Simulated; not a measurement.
# P6Sr2, Hartree-Fock: a self-consistent calculation at fixed positions

Program: an electronic-structure code (development build), plane waves with its own PAW datasets. The cell matches entry 1531295 of the Crystallography Open Database, at 1.018 times its volume per atom.

## Input

Lengths are in Å, energies in eV and positions fractional. Keys for the starting density, mixing and convergence are left out.

```yaml
crystal:
  lattice:
    - [4.627084, 3.665854, 0.0]
    - [4.627084, -3.665854, 0.0]
    - [2.27791, 0.0, -5.251356]
  atoms:
    - { symbol: P, position: [0.0105, 0.0105, 0.6906] }
    - { symbol: P, position: [0.9895, 0.9895, 0.3094] }
    - { symbol: Sr, position: [0.3382, 0.3382, 0.8523] }
    - { symbol: Sr, position: [0.6618, 0.6618, 0.1477] }
    - { symbol: P, position: [0.3964, 0.8844, 0.6795] }
    - { symbol: P, position: [0.1156, 0.6036, 0.3205] }
    - { symbol: P, position: [0.6036, 0.1156, 0.3205] }
    - { symbol: P, position: [0.8844, 0.3964, 0.6795] }
kpoints:
  mp_grid: { grid: [2, 2, 3], shift: [0, 0, 0] }
magnetization:
  spin_polarized: false
scf:
  occupations: { method: fermi_dirac, width: 0.0177 }
hamiltonian:
  pseudopotentials: { kind: paw }
  xc: hf
total_charge: 1
basis:
  ecutwfc: 420
```

## Result

The hybrid ran on the mesh above. Its free energy and density were then corrected to a 3×3×4 mesh, by adding the change that a PBE run showed between the two meshes.

- Free energy: -11472.5726 eV per cell, -1434.0716 eV per atom (its zero depends on the PAW datasets)
- Valence electrons: 49
- k-points at the start of the run: 6
- Spin: not polarised

Electrons near each atom are the smooth valence density's integral over a sphere (radii in Å: P 1.39, Sr 1.40). The spheres may overlap, only waves up to 11 Å⁻¹ are summed, and the values aren't ionic charges.

| Atom | Electrons |
|---|---|
| P 1 | 4.74 |
| P 2 | 4.74 |
| Sr 3 | 7.95 |
| Sr 4 | 7.95 |
| P 5 | 4.62 |
| P 6 | 4.62 |
| P 7 | 4.62 |
| P 8 | 4.62 |

Long-wave Fourier components of the smooth valence density, as its integral over the cell times exp(-iG·r), in electrons:

| h k l | d, Å | Re | Im |
|---|---|---|---|
| 0 1 0 | 5.549 | -0.97 | 0.00 |
| 1 0 0 | 5.549 | -0.97 | 0.00 |
| 0 0 1 | 5.251 | 0.12 | 0.00 |
| 0 1 1 | 4.433 | 2.78 | 0.00 |
| 1 0 1 | 4.433 | 2.78 | 0.00 |
| 1 1 0 | 4.245 | -2.10 | 0.00 |
| 1 1 1 | 4.224 | -2.40 | 0.00 |
| 1 -1 0 | 3.666 | 6.17 | 0.00 |
| 0 1 -1 | 3.398 | -11.8 | 0.00 |
| 1 0 -1 | 3.398 | -11.8 | 0.00 |
| 1 -1 1 | 3.006 | 7.36 | 0.00 |
| 1 -1 -1 | 3.006 | 7.36 | 0.00 |
| 1 2 1 | 2.815 | 4.64 | 0.00 |
| 2 1 1 | 2.815 | 4.64 | 0.00 |

This state isn't known to be the ground state.
